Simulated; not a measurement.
# I8Ti2, r2SCAN: a self-consistent calculation at fixed positions

Program: an electronic-structure code (development build), plane waves with its own PAW datasets. The cell matches entry 1535694 of the Crystallography Open Database, at 1.009 times its volume per atom.

## Input

Lengths are in Å, energies in eV and positions fractional. Keys for the starting density, mixing and convergence are left out.

```yaml
crystal:
  lattice:
    - [6.629606, 4.050088, 0.0]
    - [6.629606, -4.050088, 0.0]
    - [0.078053, 0.0, -6.879944]
  atoms:
    - { symbol: I, position: [0.25769, 0.99429, 0.6023] }
    - { symbol: I, position: [0.00571, 0.74231, 0.8977] }
    - { symbol: I, position: [0.74231, 0.00571, 0.3977] }
    - { symbol: I, position: [0.99429, 0.25769, 0.1023] }
    - { symbol: I, position: [0.49573, 0.27109, 0.92442] }
    - { symbol: I, position: [0.72891, 0.50427, 0.57558] }
    - { symbol: I, position: [0.50427, 0.72891, 0.07558] }
    - { symbol: I, position: [0.27109, 0.49573, 0.42442] }
    - { symbol: Ti, position: [0.3392, 0.6608, 0.75] }
    - { symbol: Ti, position: [0.6608, 0.3392, 0.25] }
kpoints:
  mp_grid: { grid: [3, 3, 3], shift: [0.5, 0.5, 0.5] }
magnetization:
  spin_polarized: false
scf:
  occupations: { method: fermi_dirac, width: 0.0283 }
  lower_state_search: "off"
hamiltonian:
  pseudopotentials: { kind: paw }
  xc: r2scan
basis:
  ecutwfc: 500
```

## Result

- Free energy: -65241.4383 eV per cell, -6524.1438 eV per atom (its zero depends on the PAW datasets)
- Energy extrapolated to zero smearing: -65241.4383 eV per cell
- Valence electrons: 160
- k-points at the start of the run: 10
- Spin: not polarised

Electrons near each atom are the smooth valence density's integral over a sphere (radii in Å: I 1.40, Ti 1.40). The spheres may overlap, only waves up to 11 Å⁻¹ are summed, and the values aren't ionic charges.

| Atom | Electrons |
|---|---|
| I 1 | 15.11 |
| I 2 | 15.11 |
| I 3 | 15.11 |
| I 4 | 15.11 |
| I 5 | 15.12 |
| I 6 | 15.12 |
| I 7 | 15.12 |
| I 8 | 15.12 |
| Ti 9 | 10.74 |
| Ti 10 | 10.74 |

Long-wave Fourier components of the smooth valence density, as its integral over the cell times exp(-iG·r), in electrons:

| h k l | d, Å | Re | Im |
|---|---|---|---|
| 0 1 0 | 6.912 | -16.6 | 0.00 |
| 1 0 0 | 6.912 | -16.6 | 0.00 |
| 1 1 0 | 6.629 | 26.6 | 0.00 |
| 0 1 1 | 4.891 | -22.8 | 0.00 |
| 1 0 1 | 4.891 | 22.8 | 0.00 |
| 0 1 -1 | 4.862 | 19.0 | 0.00 |
| 1 0 -1 | 4.862 | -19.0 | 0.00 |
| 1 -1 0 | 4.050 | -4.03 | 0.00 |
| 1 2 0 | 3.880 | -10.9 | 0.00 |
| 2 1 0 | 3.880 | -10.9 | 0.00 |
| 1 -1 1 | 3.490 | 33.3 | 0.00 |
| 1 -1 -1 | 3.490 | -33.3 | 0.00 |
| 0 2 0 | 3.456 | -6.11 | 0.00 |
| 2 0 0 | 3.456 | -6.11 | 0.00 |

This state isn't known to be the ground state.
